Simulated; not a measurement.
# C2PtRb2, a composed functional: a self-consistent calculation at fixed positions

Program: an electronic-structure code (development build), plane waves with its own PAW datasets. The cell matches entry 1526414 of the Crystallography Open Database, at 0.990 times its volume per atom.

## Input

Lengths are in Å, energies in eV and positions fractional. Keys for the starting density, mixing and convergence are left out.

```yaml
crystal:
  lattice:
    - [5.350771, 0.0, 0.0]
    - [-2.675386, 4.633907, 0.0]
    - [0.0, 0.0, 5.206956]
  atoms:
    - { symbol: C, position: [0.0, 0.0, 0.3794] }
    - { symbol: C, position: [0.0, 0.0, 0.6206] }
    - { symbol: Pt, position: [0.0, 0.0, 0.0] }
    - { symbol: Rb, position: [0.3333, 0.6667, 0.2758] }
    - { symbol: Rb, position: [0.6667, 0.3333, 0.7242] }
kpoints:
  mp_grid: { grid: [4, 4, 4], shift: [0.0, 0.0, 0.0] }
magnetization:
  spin_polarized: false
scf:
  occupations: { method: gaussian, width: 0.0361 }
  lower_state_search: "off"
hamiltonian:
  pseudopotentials: { kind: paw }
  xc: { exchange: { pbe: 0.37, b88: 0.63 }, correlation: pbe }
basis:
  ecutwfc: 420
```

## Result

- Free energy: -19602.3317 eV per cell, -3920.4663 eV per atom (its zero depends on the PAW datasets)
- Energy extrapolated to zero smearing: -19602.3317 eV per cell
- Valence electrons: 44
- k-points at the start of the run: 24
- Spin: not polarised

Electrons near each atom are the smooth valence density's integral over a sphere (radii in Å: C 1.06, Pt 1.40, Rb 1.40). The spheres may overlap, only waves up to 11 Å⁻¹ are summed, and the values aren't ionic charges.

| Atom | Electrons |
|---|---|
| C 1 | 4.36 |
| C 2 | 4.36 |
| Pt 3 | 17.30 |
| Rb 4 | 7.48 |
| Rb 5 | 7.48 |

Long-wave Fourier components of the smooth valence density, as its integral over the cell times exp(-iG·r), in electrons:

| h k l | d, Å | Re | Im |
|---|---|---|---|
| 0 0 1 | 5.207 | 8.13 | 0.00 |
| 0 1 0 | 4.634 | 14.9 | 0.00 |
| 1 0 0 | 4.634 | 14.9 | 0.00 |
| 1 -1 0 | 4.634 | 14.9 | 0.00 |
| 0 1 1 | 3.462 | 17.6 | 0.00 |
| 0 1 -1 | 3.462 | 0.66 | 0.00 |
| 1 0 1 | 3.462 | 0.66 | 0.00 |
| 1 0 -1 | 3.462 | 17.6 | 0.00 |
| 1 -1 1 | 3.462 | 17.6 | 0.00 |
| 1 -1 -1 | 3.462 | 0.67 | 0.00 |
| 1 1 0 | 2.675 | 20.6 | 0.00 |
| 1 -2 0 | 2.675 | 20.6 | 0.00 |
| 2 -1 0 | 2.675 | 20.6 | 0.00 |
| 0 0 2 | 2.603 | 3.31 | 0.00 |

This state isn't known to be the ground state.
